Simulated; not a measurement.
# O4Bi2IEr, LDA: a self-consistent calculation at fixed positions

Program: an electronic-structure code (development build), plane waves with its own PAW datasets. The cell is strained, with displaced atoms. It was generated, and needn't be a real material.

## Input

Lengths are in Å, energies in eV and positions fractional. Keys for the starting density, mixing and convergence are left out.

```yaml
crystal:
  lattice:
    - [4.004718, -0.024139, -0.022411]
    - [-0.024139, 4.022576, 0.023878]
    - [-0.055047, 0.058652, 9.561866]
  atoms:
    - { symbol: O, position: [0.004143, 0.490731, 0.133533] }
    - { symbol: O, position: [0.497892, 0.003161, 0.141784] }
    - { symbol: O, position: [0.004811, 0.517264, 0.860952] }
    - { symbol: O, position: [0.498712, 0.996825, 0.861544] }
    - { symbol: Bi, position: [0.501637, 0.494159, 0.251484] }
    - { symbol: Bi, position: [0.499621, 0.503313, 0.739778] }
    - { symbol: I, position: [0.994823, 0.988461, 0.498005] }
    - { symbol: Er, position: [0.996548, 0.99968, 0.993693] }
kpoints:
  mp_grid: { grid: [5, 5, 2], shift: [0.0, 0.5, 0.0] }
magnetization:
  spin_polarized: false
scf:
  occupations: { method: fermi_dirac }
hamiltonian:
  pseudopotentials: { kind: paw }
  xc: lda
basis:
  ecutwfc: 420
```

## Result

- Free energy: -45614.3616 eV per cell, -5701.7952 eV per atom (its zero depends on the PAW datasets)
- Energy extrapolated to zero smearing: -45614.0400 eV per cell
- Valence electrons: 93
- k-points at the start of the run: 26
- Spin: not polarised

Electrons near each atom are the smooth valence density's integral over a sphere (radii in Å: O 0.95, Bi 1.40, I 1.40, Er 1.40). The spheres may overlap, only waves up to 11 Å⁻¹ are summed, and the values aren't ionic charges.

| Atom | Electrons |
|---|---|
| O 1 | 5.59 |
| O 2 | 5.60 |
| O 3 | 5.60 |
| O 4 | 5.60 |
| Bi 5 | 12.67 |
| Bi 6 | 12.63 |
| I 7 | 15.09 |
| Er 8 | 19.95 |

Long-wave Fourier components of the smooth valence density, as its integral over the cell times exp(-iG·r), in electrons:

| h k l | d, Å | Re | Im |
|---|---|---|---|
| 0 0 1 | 9.561 | 18.9 | 0.64 |
| 0 0 2 | 4.780 | 5.88 | 0.54 |
| 0 1 0 | 4.022 | 9.46 | 1.04 |
| 1 0 0 | 4.004 | 9.43 | 0.45 |
| 0 1 1 | 3.723 | 3.77 | -0.34 |
| 1 0 -1 | 3.708 | 5.29 | -1.00 |
| 0 1 -1 | 3.692 | 6.41 | -1.03 |
| 1 0 1 | 3.679 | 5.51 | 0.41 |
| 0 0 3 | 3.187 | -9.84 | 1.41 |
| 0 1 2 | 3.096 | 39.8 | 3.25 |
| 1 0 -2 | 3.087 | 41.6 | -1.57 |
| 0 1 -2 | 3.060 | 41.3 | -1.53 |
| 1 0 2 | 3.053 | 41.1 | 2.83 |
| 1 -1 0 | 2.855 | 21.1 | -0.36 |

This state isn't known to be the ground state.
